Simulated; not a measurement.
# Fe2O4H2, PBE: a self-consistent calculation at fixed positions

Program: an electronic-structure code (development build), plane waves with its own PAW datasets. The cell matches entry 9017382 of the Crystallography Open Database, at 1.005 times its volume per atom.

## Input

Lengths are in Å, energies in eV and positions fractional. Keys for the starting density, mixing and convergence are left out.

```yaml
crystal:
  lattice:
    - [1.53758414, 6.275547, 0.0]
    - [1.53758414, -6.275547, 0.0]
    - [0.0, 0.0, -3.88252517]
  atoms:
    - { symbol: Fe, position: [0.686, 0.314, 0.75] }
    - { symbol: Fe, position: [0.314, 0.686, 0.25] }
    - { symbol: O, position: [0.2852, 0.7148, 0.7074] }
    - { symbol: O, position: [0.7148, 0.2852, 0.2074] }
    - { symbol: O, position: [0.0738, 0.9262, 0.7098] }
    - { symbol: O, position: [0.9262, 0.0738, 0.2098] }
    - { symbol: H, position: [0.0186, 0.9814, 0.615] }
    - { symbol: H, position: [0.9814, 0.0186, 0.115] }
kpoints:
  mp_grid: { grid: [6, 6, 5], shift: [0.5, 0.5, 0.5] }
magnetization:
  spin_polarized: false
scf:
  occupations: { method: fermi_dirac }
  lower_state_search: "off"
hamiltonian:
  pseudopotentials: { kind: paw }
  xc: pbe
basis:
  ecutwfc: 420
```

## Result

- Free energy: -11256.7993 eV per cell, -1407.0999 eV per atom (its zero depends on the PAW datasets)
- Energy extrapolated to zero smearing: -11256.6423 eV per cell
- Valence electrons: 58
- k-points at the start of the run: 36
- Spin: not polarised

Electrons near each atom are the smooth valence density's integral over a sphere (radii in Å: Fe 1.40, O 0.95, H 0.66). The spheres may overlap, only waves up to 11 Å⁻¹ are summed, and the values aren't ionic charges.

| Atom | Electrons |
|---|---|
| Fe 1 | 16.24 |
| Fe 2 | 16.24 |
| O 3 | 5.68 |
| O 4 | 5.68 |
| O 5 | 5.98 |
| O 6 | 5.98 |
| H 7 | 1.67 |
| H 8 | 1.67 |

Long-wave Fourier components of the smooth valence density, as its integral over the cell times exp(-iG·r), in electrons:

| h k l | d, Å | Re | Im |
|---|---|---|---|
| 1 -1 0 | 6.276 | -21.8 | 0.00 |
| 1 -1 1 | 3.302 | 20.8 | 1.04 |
| 1 -1 -1 | 3.302 | -20.8 | 1.04 |
| 2 -2 0 | 3.138 | 3.24 | 0.00 |
| 0 1 0 | 2.987 | -1.63 | 0.00 |
| 1 0 0 | 2.987 | -1.63 | 0.00 |
| 1 -2 0 | 2.478 | 25.6 | 0.00 |
| 2 -1 0 | 2.478 | 25.6 | 0.00 |
| 2 -2 1 | 2.440 | -6.78 | 3.69 |
| 2 -2 -1 | 2.440 | 6.78 | 3.69 |
| 0 1 1 | 2.367 | 7.74 | -2.86 |
| 0 1 -1 | 2.367 | -7.74 | -2.86 |
| 1 0 1 | 2.367 | -7.74 | 2.86 |
| 1 0 -1 | 2.367 | 7.74 | 2.86 |

This state isn't known to be the ground state.
